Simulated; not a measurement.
# PtHf2, PBE: a self-consistent calculation at fixed positions

Program: an electronic-structure code (development build), plane waves with its own PAW datasets. The cell is a known structure type with other elements put in, at an estimated volume. It was generated, and needn't be a real material.

## Input

Lengths are in Å, energies in eV and positions fractional. Keys for the starting density, mixing and convergence are left out.

```yaml
crystal:
  lattice:
    - [0.0, 3.316915, 0.0]
    - [3.316915, 0.0, 0.0]
    - [1.658458, 1.658458, -5.642633]
  atoms:
    - { symbol: Pt, position: [0.0, 0.0, 0.0] }
    - { symbol: Hf, position: [0.33, 0.33, 0.34] }
    - { symbol: Hf, position: [0.67, 0.67, 0.66] }
kpoints:
  mp_grid: { grid: [6, 6, 3], shift: [0.5, 0.5, 0.0] }
magnetization:
  spin_polarized: false
scf:
  occupations: { method: fermi_dirac, width: 0.0375 }
  lower_state_search: "off"
hamiltonian:
  pseudopotentials: { kind: paw }
  xc: pbe
basis:
  ecutwfc: 420
```

## Result

- Free energy: -43967.5136 eV per cell, -14655.8379 eV per atom (its zero depends on the PAW datasets)
- Energy extrapolated to zero smearing: -43967.5095 eV per cell
- Valence electrons: 70
- k-points at the start of the run: 33
- Spin: not polarised

Electrons near each atom are the smooth valence density's integral over a sphere (radii in Å: Pt 1.40, Hf 1.40). The spheres may overlap, only waves up to 11 Å⁻¹ are summed, and the values aren't ionic charges.

| Atom | Electrons |
|---|---|
| Pt 1 | 16.87 |
| Hf 2 | 23.98 |
| Hf 3 | 23.98 |

Long-wave Fourier components of the smooth valence density, as the integral over the cell of the density times exp(-iG·r), in electrons:

| h k l | d, Å | Re | Im |
|---|---|---|---|
| 0 0 1 | 5.643 | -9.03 | 0.00 |
| 0 1 0 | 3.182 | -5.87 | 0.00 |
| 0 1 1 | 3.182 | -5.86 | 0.00 |
| 1 0 0 | 3.182 | -5.87 | 0.00 |
| 1 0 1 | 3.182 | -5.86 | 0.00 |
| 0 0 2 | 2.821 | -3.84 | 0.00 |
| 0 1 2 | 2.488 | 38.9 | 0.00 |
| 0 1 -1 | 2.488 | 38.9 | 0.00 |
| 1 0 2 | 2.488 | 38.9 | 0.00 |
| 1 0 -1 | 2.488 | 38.9 | 0.00 |
| 1 1 1 | 2.345 | 36.6 | 0.00 |
| 1 -1 0 | 2.345 | 36.6 | 0.00 |
| 1 1 0 | 2.166 | -6.87 | 0.00 |
| 1 1 2 | 2.166 | -6.87 | 0.00 |

This state isn't known to be the ground state.
